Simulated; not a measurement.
# Tm2Si2O7, PBE: a self-consistent calculation at fixed positions

Program: an electronic-structure code (development build), plane waves with its own PAW datasets. The cell is strained, with displaced atoms. It was generated, and needn't be a real material.

## Input

Lengths are in Å, energies in eV and positions fractional. Keys for the starting density, mixing and convergence are left out.

```yaml
crystal:
  lattice:
    - [3.37041, 4.435757, -0.016918]
    - [3.39985, -4.458303, 0.011795]
    - [0.954633, 0.011646, -4.604508]
  atoms:
    - { symbol: Tm, position: [0.714672, 0.337583, 0.481303] }
    - { symbol: Tm, position: [0.319509, 0.687161, 0.495994] }
    - { symbol: Si, position: [0.210163, 0.219497, 0.12163] }
    - { symbol: Si, position: [0.791248, 0.80939, 0.866341] }
    - { symbol: O, position: [0.373324, 0.361504, 0.818277] }
    - { symbol: O, position: [0.578119, 0.634042, 0.206089] }
    - { symbol: O, position: [0.982573, 0.018938, 0.987446] }
    - { symbol: O, position: [0.350103, 0.098194, 0.314841] }
    - { symbol: O, position: [0.908911, 0.596337, 0.734637] }
    - { symbol: O, position: [0.601497, 0.903708, 0.685984] }
    - { symbol: O, position: [0.097304, 0.377448, 0.294219] }
kpoints:
  mp_grid: { grid: [4, 4, 4], shift: [0.5, 0.5, 0.0] }
magnetization:
  spin_polarized: false
scf:
  occupations: { method: fermi_dirac }
  lower_state_search: "off"
hamiltonian:
  pseudopotentials: { kind: paw }
  xc: pbe
basis:
  ecutwfc: 420
```

## Result

- Free energy: -31078.4674 eV per cell, -2825.3152 eV per atom (its zero depends on the PAW datasets)
- Energy extrapolated to zero smearing: -31077.9860 eV per cell
- Valence electrons: 96
- k-points at the start of the run: 32
- Spin: not polarised

Electrons near each atom are the smooth valence density's integral over a sphere (radii in Å: Tm 1.40, Si 1.40, O 0.95). The spheres may overlap, only waves up to 11 Å⁻¹ are summed, and the values aren't ionic charges.

| Atom | Electrons |
|---|---|
| Tm 1 | 20.95 |
| Tm 2 | 21.25 |
| Si 3 | 8.72 |
| Si 4 | 6.78 |
| O 5 | 5.85 |
| O 6 | 5.79 |
| O 7 | 5.96 |
| O 8 | 5.94 |
| O 9 | 5.84 |
| O 10 | 5.90 |
| O 11 | 6.03 |

Long-wave Fourier components of the smooth valence density, as its integral over the cell times exp(-iG·r), in electrons:

| h k l | d, Å | Re | Im |
|---|---|---|---|
| 0 1 0 | 5.335 | -17.8 | -0.34 |
| 1 0 0 | 5.295 | -13.3 | -0.89 |
| 0 0 1 | 4.604 | -32.0 | -2.26 |
| 1 -1 0 | 4.447 | -11.2 | 3.81 |
| 1 0 1 | 3.802 | 8.26 | 0.86 |
| 0 1 1 | 3.799 | 9.41 | -0.46 |
| 1 1 0 | 3.314 | 16.4 | -7.75 |
| 0 1 -1 | 3.238 | 23.0 | -3.13 |
| 1 0 -1 | 3.219 | 20.3 | -1.74 |
| 1 -1 1 | 3.209 | 34.0 | -0.19 |
| 1 -1 -1 | 3.188 | 31.6 | 0.25 |
| 1 1 1 | 2.994 | -33.6 | 3.65 |
| 1 -2 0 | 2.714 | 29.0 | 3.56 |
| 2 -1 0 | 2.698 | 21.1 | -6.18 |

This state isn't known to be the ground state.
